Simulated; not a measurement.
# F6Te2, Hartree-Fock: a self-consistent calculation at fixed positions

Program: an electronic-structure code (development build), plane waves with its own PAW datasets. The cell is a known structure type with other elements put in, at an estimated volume. It was generated, and needn't be a real material.

## Input

Lengths are in Å, energies in eV and positions fractional. Keys for the starting density, mixing and convergence are left out.

```yaml
crystal:
  lattice:
    - [2.461597, -4.589905, 0.0]
    - [0.0, 2.955038, -4.288877]
    - [5.509975, 0.0, 0.0]
  atoms:
    - { symbol: F, position: [0.1, 0.75, 0.75] }
    - { symbol: F, position: [0.5, 0.35, 0.75] }
    - { symbol: F, position: [0.9, 0.15, 0.75] }
    - { symbol: F, position: [0.9, 0.25, 0.25] }
    - { symbol: F, position: [0.5, 0.65, 0.25] }
    - { symbol: F, position: [0.1, 0.85, 0.25] }
    - { symbol: Te, position: [0.0, 0.0, 0.0] }
    - { symbol: Te, position: [0.0, 0.5, 0.5] }
kpoints:
  mp_grid: { grid: [3, 3, 2], shift: [0, 0, 0] }
magnetization:
  spin_polarized: false
scf:
  occupations: { method: fermi_dirac, width: 0.0416 }
hamiltonian:
  pseudopotentials: { kind: paw }
  xc: hf
basis:
  ecutwfc: 420
```

## Result

The hybrid ran on the mesh above. Its free energy and density were then corrected to a 5×4×4 mesh, by adding the change that a PBE run showed between the two meshes.

- Free energy: -18614.3477 eV per cell, -2326.7935 eV per atom (its zero depends on the PAW datasets)
- Valence electrons: 74
- k-points at the start of the run: 8
- Spin: not polarised

Electrons near each atom are the smooth valence density's integral over a sphere (radii in Å: F 0.96, Te 1.40). The spheres may overlap, only waves up to 11 Å⁻¹ are summed, and the values aren't ionic charges.

| Atom | Electrons |
|---|---|
| F 1 | 6.98 |
| F 2 | 6.98 |
| F 3 | 6.98 |
| F 4 | 6.98 |
| F 5 | 6.98 |
| F 6 | 6.98 |
| Te 7 | 14.80 |
| Te 8 | 14.80 |

Long-wave Fourier components of the smooth valence density, as its integral over the cell times exp(-iG·r), in electrons:

| h k l | d, Å | Re | Im |
|---|---|---|---|
| 0 1 1 | 3.780 | 29.0 | 0.00 |
| 1 -1 1 | 3.780 | 29.0 | 0.00 |
| 1 0 0 | 3.780 | 29.2 | 0.00 |
| 0 1 -1 | 2.747 | 10.8 | 0.00 |
| 1 0 2 | 2.747 | 10.7 | 0.00 |
| 1 -1 -1 | 2.747 | 10.8 | 0.00 |
| 1 -2 0 | 2.604 | 2.88 | 0.00 |
| 1 1 1 | 2.604 | 2.91 | 0.00 |
| 2 -1 1 | 2.604 | 2.92 | 0.00 |
| 0 0 2 | 2.308 | -13.2 | 0.00 |
| 1 -2 1 | 2.268 | -19.5 | 0.00 |
| 1 -2 -1 | 2.268 | 19.5 | 0.00 |
| 2 -1 2 | 2.268 | 19.5 | 0.00 |
| 1 1 0 | 2.268 | 19.5 | 0.00 |

This state isn't known to be the ground state.
